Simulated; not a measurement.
# Th2Si2O8, PBE: a self-consistent calculation at fixed positions

Program: an electronic-structure code (development build), plane waves with its own PAW datasets. The cell matches entry 9000081 of the Crystallography Open Database, at 1.021 times its volume per atom.

## Input

Lengths are in Å, energies in eV and positions fractional. Keys for the starting density, mixing and convergence are left out.

```yaml
crystal:
  lattice:
    - [-3.596204, 3.596204, 3.185828]
    - [3.596204, -3.596204, 3.185828]
    - [3.596204, 3.596204, -3.185828]
  atoms:
    - { symbol: Th, position: [0.0, 0.0, 0.0] }
    - { symbol: Th, position: [0.75, 0.25, 0.5] }
    - { symbol: Si, position: [0.5, 0.5, 0.0] }
    - { symbol: Si, position: [0.25, 0.75, 0.5] }
    - { symbol: O, position: [0.513, 0.347, 0.166] }
    - { symbol: O, position: [0.097, 0.431, 0.334] }
    - { symbol: O, position: [0.181, 0.347, 0.834] }
    - { symbol: O, position: [0.097, 0.763, 0.666] }
    - { symbol: O, position: [0.237, 0.903, 0.334] }
    - { symbol: O, position: [0.653, 0.487, 0.834] }
    - { symbol: O, position: [0.569, 0.903, 0.666] }
    - { symbol: O, position: [0.653, 0.819, 0.166] }
kpoints:
  mp_grid: { grid: [4, 4, 4], shift: [0.5, 0.5, 0.5] }
magnetization:
  spin_polarized: false
scf:
  occupations: { method: fermi_dirac }
  lower_state_search: "off"
hamiltonian:
  pseudopotentials: { kind: paw }
  xc: pbe
basis:
  ecutwfc: 420
```

## Result

- Free energy: -32296.3437 eV per cell, -2691.3620 eV per atom (its zero depends on the PAW datasets)
- Energy extrapolated to zero smearing: -32296.3437 eV per cell
- Valence electrons: 80
- k-points at the start of the run: 11
- Spin: not polarised

Electrons near each atom are the smooth valence density's integral over a sphere (radii in Å: Th 1.40, Si 1.40, O 0.95). The spheres may overlap, only waves up to 11 Å⁻¹ are summed, and the values aren't ionic charges.

| Atom | Electrons |
|---|---|
| Th 1 | 8.42 |
| Th 2 | 8.42 |
| Si 3 | 9.02 |
| Si 4 | 9.02 |
| O 5 | 5.91 |
| O 6 | 5.91 |
| O 7 | 5.91 |
| O 8 | 5.91 |
| O 9 | 5.91 |
| O 10 | 5.91 |
| O 11 | 5.91 |
| O 12 | 5.91 |

Long-wave Fourier components of the smooth valence density, as its integral over the cell times exp(-iG·r), in electrons:

| h k l | d, Å | Re | Im |
|---|---|---|---|
| 0 1 0 | 4.769 | -0.02 | 0.02 |
| 0 1 -1 | 4.769 | -0.02 | -0.02 |
| 1 0 0 | 4.769 | -0.02 | -0.02 |
| 1 0 -1 | 4.769 | -0.02 | 0.02 |
| 1 -1 1 | 3.596 | 23.4 | 0.00 |
| 1 -1 -1 | 3.596 | 23.4 | 0.00 |
| 0 1 1 | 2.871 | -4.58 | -4.58 |
| 0 1 -2 | 2.871 | -4.58 | 4.58 |
| 1 0 1 | 2.871 | -4.58 | 4.58 |
| 1 0 -2 | 2.871 | -4.58 | -4.58 |
| 1 -2 0 | 2.871 | -4.58 | 4.58 |
| 1 -2 1 | 2.871 | -4.58 | -4.58 |
| 2 -1 -1 | 2.871 | -4.58 | -4.58 |
| 2 -1 0 | 2.871 | -4.58 | 4.58 |

This state isn't known to be the ground state.
